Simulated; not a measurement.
# F6HCs2, a composed functional: a self-consistent calculation at fixed positions

Program: an electronic-structure code (development build), plane waves with its own PAW datasets. The cell is a known structure type with other elements put in, then strained and with its atoms displaced. It was generated, and needn't be a real material.

## Input

Lengths are in Å, energies in eV and positions fractional. Keys for the starting density, mixing and convergence are left out.

```yaml
crystal:
  lattice:
    - [0.062641, 4.230626, 4.342785]
    - [4.412939, 0.007162, 4.398264]
    - [4.471682, 4.344848, -0.051581]
  atoms:
    - { symbol: F, position: [0.806726, 0.201377, 0.18487] }
    - { symbol: F, position: [0.193181, 0.804729, 0.190266] }
    - { symbol: F, position: [0.188551, 0.811549, 0.803523] }
    - { symbol: F, position: [0.808165, 0.19203, 0.807616] }
    - { symbol: F, position: [0.192875, 0.192377, 0.804813] }
    - { symbol: F, position: [0.804492, 0.81143, 0.193586] }
    - { symbol: H, position: [0.998805, 0.000252, 0.000957] }
    - { symbol: Cs, position: [0.243582, 0.255204, 0.245648] }
    - { symbol: Cs, position: [0.749986, 0.752784, 0.75221] }
kpoints:
  mp_grid: { grid: [4, 4, 4], shift: [0.0, 0.0, 0.0] }
magnetization:
  spin_polarized: false
scf:
  occupations: { method: fermi_dirac }
  lower_state_search: "off"
hamiltonian:
  pseudopotentials: { kind: paw }
  xc: { exchange: r2scan, correlation: pbe }
basis:
  ecutwfc: 500
```

## Result

- Free energy: -16237.9582 eV per cell, -1804.2176 eV per atom (its zero depends on the PAW datasets)
- Energy extrapolated to zero smearing: -16237.6262 eV per cell
- Valence electrons: 61
- k-points at the start of the run: 36
- Spin: not polarised

Electrons near each atom are the smooth valence density's integral over a sphere (radii in Å: F 0.96, H 0.66, Cs 1.40). The spheres may overlap, only waves up to 11 Å⁻¹ are summed, and the values aren't ionic charges.

| Atom | Electrons |
|---|---|
| F 1 | 6.54 |
| F 2 | 6.53 |
| F 3 | 6.53 |
| F 4 | 6.53 |
| F 5 | 6.53 |
| F 6 | 6.54 |
| H 7 | 0.32 |
| Cs 8 | 6.69 |
| Cs 9 | 6.69 |

Long-wave Fourier components of the smooth valence density, as its integral over the cell times exp(-iG·r), in electrons:

| h k l | d, Å | Re | Im |
|---|---|---|---|
| 0 0 1 | 5.125 | 14.7 | 0.21 |
| 1 1 1 | 5.043 | 14.1 | 0.10 |
| 0 1 0 | 5.033 | 14.1 | -0.18 |
| 1 0 0 | 4.947 | 14.5 | 0.09 |
| 0 1 1 | 4.410 | 5.87 | 0.35 |
| 1 1 0 | 4.395 | 5.94 | -0.16 |
| 1 0 1 | 4.282 | 6.16 | 0.51 |
| 1 1 2 | 3.116 | 1.44 | -0.44 |
| 1 2 1 | 3.115 | 1.25 | 0.45 |
| 1 0 -1 | 3.111 | 1.25 | 0.12 |
| 0 1 -1 | 3.106 | 1.24 | -0.94 |
| 1 -1 0 | 3.030 | 0.90 | 0.16 |
| 2 1 1 | 3.030 | 1.10 | 0.27 |
| 0 1 2 | 2.677 | -1.82 | -0.20 |

This state isn't known to be the ground state.
